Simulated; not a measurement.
# Be4Tl4Ge4, PBE: a self-consistent calculation at fixed positions

Program: an electronic-structure code (development build), plane waves with its own PAW datasets. The cell is a known structure type with other elements put in, then strained and with its atoms displaced. It was generated, and needn't be a real material.

## Input

Lengths are in Å, energies in eV and positions fractional. Keys for the starting density, mixing and convergence are left out.

```yaml
crystal:
  lattice:
    - [7.000789, -0.04873, -0.0694]
    - [-0.030647, 4.365043, 0.053171]
    - [-0.074422, 0.090663, 7.480926]
  atoms:
    - { symbol: Be, position: [0.997112, 0.234803, 0.693818] }
    - { symbol: Be, position: [0.498514, 0.748746, 0.186502] }
    - { symbol: Be, position: [0.489454, 0.298219, 0.804491] }
    - { symbol: Be, position: [0.998406, 0.736085, 0.297375] }
    - { symbol: Tl, position: [0.365996, 0.277943, 0.429627] }
    - { symbol: Tl, position: [0.191736, 0.80677, 0.957782] }
    - { symbol: Tl, position: [0.829385, 0.238557, 0.051058] }
    - { symbol: Tl, position: [0.615683, 0.712326, 0.57813] }
    - { symbol: Ge, position: [0.193655, 0.247172, 0.131617] }
    - { symbol: Ge, position: [0.280115, 0.723098, 0.625017] }
    - { symbol: Ge, position: [0.721138, 0.255992, 0.401209] }
    - { symbol: Ge, position: [0.80726, 0.774466, 0.870021] }
kpoints:
  mp_grid: { grid: [3, 4, 3], shift: [0.0, 0.5, 0.0] }
magnetization:
  spin_polarized: false
scf:
  occupations: { method: fermi_dirac }
  lower_state_search: "off"
hamiltonian:
  pseudopotentials: { kind: paw }
  xc: pbe
basis:
  ecutwfc: 420
```

## Result

- Free energy: -63311.6658 eV per cell, -5275.9722 eV per atom (its zero depends on the PAW datasets)
- Energy extrapolated to zero smearing: -63311.5774 eV per cell
- Valence electrons: 116
- k-points at the start of the run: 18
- Spin: not polarised

Electrons near each atom are the smooth valence density's integral over a sphere (radii in Å: Be 1.31, Tl 1.40, Ge 1.40). The spheres may overlap, only waves up to 11 Å⁻¹ are summed, and the values aren't ionic charges.

| Atom | Electrons |
|---|---|
| Be 1 | 1.26 |
| Be 2 | 1.30 |
| Be 3 | 1.36 |
| Be 4 | 1.25 |
| Tl 5 | 11.65 |
| Tl 6 | 11.61 |
| Tl 7 | 11.56 |
| Tl 8 | 11.73 |
| Ge 9 | 13.21 |
| Ge 10 | 13.16 |
| Ge 11 | 13.03 |
| Ge 12 | 13.06 |

Long-wave Fourier components of the smooth valence density, as its integral over the cell times exp(-iG·r), in electrons:

| h k l | d, Å | Re | Im |
|---|---|---|---|
| 0 0 1 | 7.478 | -0.45 | 1.44 |
| 1 0 0 | 6.999 | -2.27 | -1.63 |
| 1 0 -1 | 5.161 | 30.8 | 0.60 |
| 1 0 1 | 5.061 | 25.9 | -2.66 |
| 0 1 0 | 4.364 | -0.61 | -0.93 |
| 0 1 1 | 3.809 | -29.7 | 1.47 |
| 0 0 2 | 3.739 | 23.6 | -1.99 |
| 0 1 -1 | 3.730 | 48.0 | 1.05 |
| 1 -1 0 | 3.726 | 1.06 | 2.21 |
| 1 1 0 | 3.681 | 9.11 | -1.49 |
| 2 0 0 | 3.500 | -42.9 | 1.78 |
| 1 -1 -1 | 3.377 | 6.20 | -1.30 |
| 1 0 -2 | 3.325 | 20.1 | 1.67 |
| 1 1 1 | 3.316 | -7.20 | -0.29 |

This state isn't known to be the ground state.
